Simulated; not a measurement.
# Co3B2U, PBE: a self-consistent calculation at fixed positions

Program: an electronic-structure code (development build), plane waves with its own PAW datasets. The cell matches entry 1510626 of the Crystallography Open Database, at 1.021 times its volume per atom.

## Input

Lengths are in Å, energies in eV and positions fractional. Keys for the starting density, mixing and convergence are left out.

```yaml
crystal:
  lattice:
    - [4.99112655, 0.0, 0.0]
    - [-2.49556328, 4.32244047, 0.0]
    - [0.0, 0.0, 3.09377336]
  atoms:
    - { symbol: Co, position: [0.5, 0.0, 0.5], spin: 3.0 }
    - { symbol: Co, position: [0.5, 0.5, 0.5], spin: 3.0 }
    - { symbol: Co, position: [0.0, 0.5, 0.5], spin: 3.0 }
    - { symbol: B, position: [0.3333, 0.6667, 0.0], spin: 0.0 }
    - { symbol: B, position: [0.6666, 0.3333, 0.0], spin: 0.0 }
    - { symbol: U, position: [0.0, 0.0, 0.0], spin: 2.0 }
kpoints:
  mp_grid: { grid: [4, 4, 6], shift: [0.0, 0.0, 0.0] }
magnetization:
  spin_polarized: true
scf:
  occupations: { method: fermi_dirac }
  lower_state_search: "off"
hamiltonian:
  pseudopotentials: { kind: paw }
  xc: pbe
basis:
  ecutwfc: 420
```

## Result

- Free energy: -29783.4495 eV per cell, -4963.9082 eV per atom (its zero depends on the PAW datasets)
- Energy extrapolated to zero smearing: -29783.3398 eV per cell
- Valence electrons: 71
- k-points at the start of the run: 28
- Spin: collinear
- Total spin moment of the cell: about 1.5 μB

Electrons near each atom are the smooth valence density's integral over a sphere (radii in Å: Co 1.39, B 1.15, U 1.40). The spheres may overlap, only waves up to 11 Å⁻¹ are summed, and the values aren't ionic charges. The spin moments are the program's own, from other spheres that don't overlap.

| Atom | Electrons | Spin moment, μB |
|---|---|---|
| Co 1 | 17.41 | -0.04 |
| Co 2 | 17.40 | -0.04 |
| Co 3 | 17.40 | -0.04 |
| B 4 | 2.97 | 0.00 |
| B 5 | 2.97 | 0.00 |
| U 6 | 10.95 | 1.32 |

Long-wave Fourier components of the smooth valence density, as the integral over the cell of the density times exp(-iG·r), in electrons:

| h k l | d, Å | Re | Im |
|---|---|---|---|
| 1 -1 0 | 4.322 | -7.95 | 0.00 |
| 1 0 0 | 4.322 | -7.95 | 0.00 |
| 0 1 0 | 4.322 | -7.95 | 0.00 |
| 0 0 1 | 3.094 | -29.9 | 0.00 |
| 1 0 1 | 2.516 | 14.2 | 0.00 |
| 1 0 -1 | 2.516 | 14.2 | 0.00 |
| 1 -1 1 | 2.516 | 14.2 | 0.00 |
| 1 -1 -1 | 2.516 | 14.2 | 0.00 |
| 0 1 1 | 2.516 | 14.2 | 0.00 |
| 0 1 -1 | 2.516 | 14.2 | 0.00 |
| 2 -1 0 | 2.496 | -5.70 | 0.00 |
| 1 -2 0 | 2.496 | -5.70 | 0.00 |
| 1 1 0 | 2.496 | -5.70 | 0.00 |
| 2 -2 0 | 2.161 | 32.4 | 0.00 |

This state isn't known to be the ground state. An open f shell has many self-consistent states, and a run often ends in a higher one.
